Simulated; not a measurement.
# O6K3RbC2, r2SCAN: a self-consistent calculation at fixed positions

Program: an electronic-structure code (development build), plane waves with its own PAW datasets. The cell is a crystal's, with a point defect. It was generated, and needn't be a real material.

## Input

Lengths are in Å, energies in eV and positions fractional. Keys for the starting density, mixing and convergence are left out.

```yaml
crystal:
  lattice:
    - [5.638937, 0.097942, -0.04636]
    - [2.733866, -4.875105, 0.042574]
    - [0.882608, 0.106724, -6.977067]
  atoms:
    - { symbol: O, position: [0.199012, 0.589309, 0.273922] }
    - { symbol: O, position: [0.81536, 0.403249, 0.750926] }
    - { symbol: K, position: [0.326122, 0.328014, 0.743012] }
    - { symbol: K, position: [0.675747, 0.678359, 0.24056] }
    - { symbol: O, position: [0.586707, 0.192019, 0.299355] }
    - { symbol: O, position: [0.224591, 0.193557, 0.215906] }
    - { symbol: O, position: [0.421143, 0.757756, 0.707517] }
    - { symbol: O, position: [0.775573, 0.792682, 0.79281] }
    - { symbol: Rb, position: [0.996846, 0.036002, 0.510322] }
    - { symbol: K, position: [0.016732, 0.98229, 0.010058] }
    - { symbol: C, position: [0.316332, 0.329986, 0.255277] }
    - { symbol: C, position: [0.658728, 0.671069, 0.749988] }
kpoints:
  mp_grid: { grid: [4, 4, 3], shift: [0.0, 0.5, 0.5] }
magnetization:
  spin_polarized: false
scf:
  occupations: { method: fermi_dirac }
  lower_state_search: "off"
hamiltonian:
  pseudopotentials: { kind: paw }
  xc: r2scan
total_charge: -1
basis:
  ecutwfc: 500
```

## Result

- Free energy: -11817.0439 eV per cell, -984.7537 eV per atom (its zero depends on the PAW datasets)
- Energy extrapolated to zero smearing: -11817.0224 eV per cell
- Valence electrons: 81
- k-points at the start of the run: 24
- Spin: not polarised

Electrons near each atom are the smooth valence density's integral over a sphere (radii in Å: O 0.95, K 1.40, Rb 1.40, C 1.06). The spheres may overlap, only waves up to 11 Å⁻¹ are summed, and the values aren't ionic charges.

| Atom | Electrons |
|---|---|
| O 1 | 5.99 |
| O 2 | 5.97 |
| K 3 | 7.89 |
| K 4 | 7.89 |
| O 5 | 5.83 |
| O 6 | 6.20 |
| O 7 | 6.02 |
| O 8 | 6.10 |
| Rb 9 | 7.60 |
| K 10 | 7.91 |
| C 11 | 6.16 |
| C 12 | 6.22 |

Long-wave Fourier components of the smooth valence density, as its integral over the cell times exp(-iG·r), in electrons:

| h k l | d, Å | Re | Im |
|---|---|---|---|
| 0 0 1 | 6.968 | -1.07 | 0.07 |
| 1 0 0 | 4.924 | 0.33 | -0.61 |
| 0 1 0 | 4.921 | 0.45 | -0.33 |
| 1 1 0 | 4.795 | -2.04 | -1.23 |
| 1 0 1 | 4.294 | -4.96 | 0.64 |
| 1 1 1 | 4.151 | 6.80 | 1.00 |
| 0 1 -1 | 4.070 | 8.26 | 4.76 |
| 0 1 1 | 3.971 | -5.35 | 0.40 |
| 1 0 -1 | 3.795 | 11.3 | 0.87 |
| 1 1 -1 | 3.775 | -11.6 | -1.91 |
| 0 0 2 | 3.484 | -32.0 | 0.00 |
| 1 0 2 | 3.037 | 12.6 | -0.73 |
| 1 1 2 | 2.965 | 11.6 | -1.53 |
| 0 1 -2 | 2.879 | 17.8 | 0.65 |

This state isn't known to be the ground state.
